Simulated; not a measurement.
# Rb4Cl12V4, a composed functional +U: a self-consistent calculation at fixed positions

Program: an electronic-structure code (development build), plane waves with its own PAW datasets. The cell is a crystal's, with a point defect. It was generated, and needn't be a real material.

## Input

Lengths are in Å, energies in eV and positions fractional. Keys for the starting density, mixing and convergence are left out.

```yaml
crystal:
  lattice:
    - [6.910556, 0.076921, -0.043512]
    - [-3.425596, 6.382367, 6.25672]
    - [3.351728, -6.240759, 6.068728]
  atoms:
    - { symbol: Rb, position: [0.32843, 0.718, 0.04026] }
    - { symbol: Rb, position: [0.338848, 0.213733, 0.537415] }
    - { symbol: Rb, position: [0.657276, 0.794827, 0.470118] }
    - { symbol: Rb, position: [0.668127, 0.289778, 0.951018] }
    - { symbol: Cl, position: [0.167949, 0.787452, 0.463842] }
    - { symbol: Cl, position: [0.163855, 0.28904, 0.960826] }
    - { symbol: Cl, position: [0.824773, 0.451326, 0.297614] }
    - { symbol: V, position: [0.843632, 0.96027, 0.799148], spin: 2.0 }
    - { symbol: Cl, position: [0.671577, 0.037756, 0.209947] }
    - { symbol: Cl, position: [0.674055, 0.54327, 0.70217] }
    - { symbol: Cl, position: [0.828838, 0.709988, 0.038694] }
    - { symbol: Cl, position: [0.829405, 0.210423, 0.549367] }
    - { symbol: Cl, position: [0.160889, 0.047301, 0.209671] }
    - { symbol: Cl, position: [0.169234, 0.54381, 0.699822] }
    - { symbol: Cl, position: [0.322603, 0.453795, 0.292136] }
    - { symbol: Cl, position: [0.329105, 0.960613, 0.790272] }
    - { symbol: Cl, position: [0.006364, 0.000569, 0.003445] }
    - { symbol: V, position: [0.99356, 0.503776, 0.499131], spin: 2.0 }
    - { symbol: V, position: [0.986182, 0.24727, 0.251482], spin: 2.0 }
    - { symbol: V, position: [0.000799, 0.749499, 0.749762], spin: 2.0 }
kpoints:
  mp_grid: { grid: [3, 2, 2], shift: [0.0, 0.0, 0.0] }
magnetization:
  spin_polarized: true
scf:
  occupations: { method: fermi_dirac }
hamiltonian:
  pseudopotentials: { kind: paw }
  xc: { exchange: r2scan, correlation: pbe }
  hubbard:
    projectors: all-electron-ortho-atomic
    sites: [{ species: V, l: d, u_eff: 1.36 }]
total_charge: 2
basis:
  ecutwfc: 500
```

## Result

- Free energy: -37815.9779 eV per cell, -1890.7989 eV per atom (its zero depends on the PAW datasets)
- Energy extrapolated to zero smearing: -37815.9316 eV per cell
- Valence electrons: 170
- k-points at the start of the run: 8
- Spin: collinear
- Total spin moment of the cell: about 10.0 μB

Electrons near each atom are the smooth valence density's integral over a sphere (radii in Å: Rb 1.40, Cl 1.28, V 1.40). The spheres may overlap, only waves up to 11 Å⁻¹ are summed, and the values aren't ionic charges. The spin moments are the program's own, from other spheres that don't overlap.

| Atom | Electrons | Spin moment, μB |
|---|---|---|
| Rb 1 | 7.43 | 0.01 |
| Rb 2 | 7.44 | 0.00 |
| Rb 3 | 7.44 | 0.00 |
| Rb 4 | 7.43 | 0.00 |
| Cl 5 | 6.24 | 0.00 |
| Cl 6 | 6.18 | -0.22 |
| Cl 7 | 6.27 | -0.01 |
| V 8 | 11.67 | 2.89 |
| Cl 9 | 6.19 | -0.25 |
| Cl 10 | 6.25 | 0.00 |
| Cl 11 | 6.17 | -0.21 |
| Cl 12 | 6.22 | -0.01 |
| Cl 13 | 6.26 | -0.10 |
| Cl 14 | 6.26 | -0.01 |
| Cl 15 | 6.23 | -0.02 |
| Cl 16 | 6.21 | -0.17 |
| Cl 17 | 6.14 | -0.78 |
| V 18 | 11.72 | 2.19 |
| V 19 | 11.67 | 2.26 |
| V 20 | 11.82 | 2.52 |

Long-wave Fourier components of the smooth valence density, as its integral over the cell times exp(-iG·r), in electrons:

| h k l | d, Å | Re | Im |
|---|---|---|---|
| 0 1 0 | 8.946 | 0.34 | 1.09 |
| 0 0 1 | 8.742 | -4.97 | 6.05 |
| 0 1 -1 | 6.348 | 43.1 | -4.06 |
| 0 1 1 | 6.161 | -4.37 | 4.65 |
| 1 0 0 | 6.125 | 40.8 | 5.30 |
| 1 -1 0 | 6.059 | -2.68 | 2.61 |
| 1 -1 1 | 6.014 | 37.3 | 5.13 |
| 1 0 1 | 5.994 | -7.24 | 3.60 |
| 0 2 0 | 4.473 | -5.16 | 2.50 |
| 1 1 0 | 4.425 | -1.99 | 4.18 |
| 1 0 -1 | 4.400 | 0.53 | -1.86 |
| 0 0 2 | 4.371 | -5.13 | 2.38 |
| 1 -2 1 | 4.366 | -5.53 | 3.34 |
| 1 -2 0 | 4.351 | 3.11 | 3.91 |

This state isn't known to be the ground state.
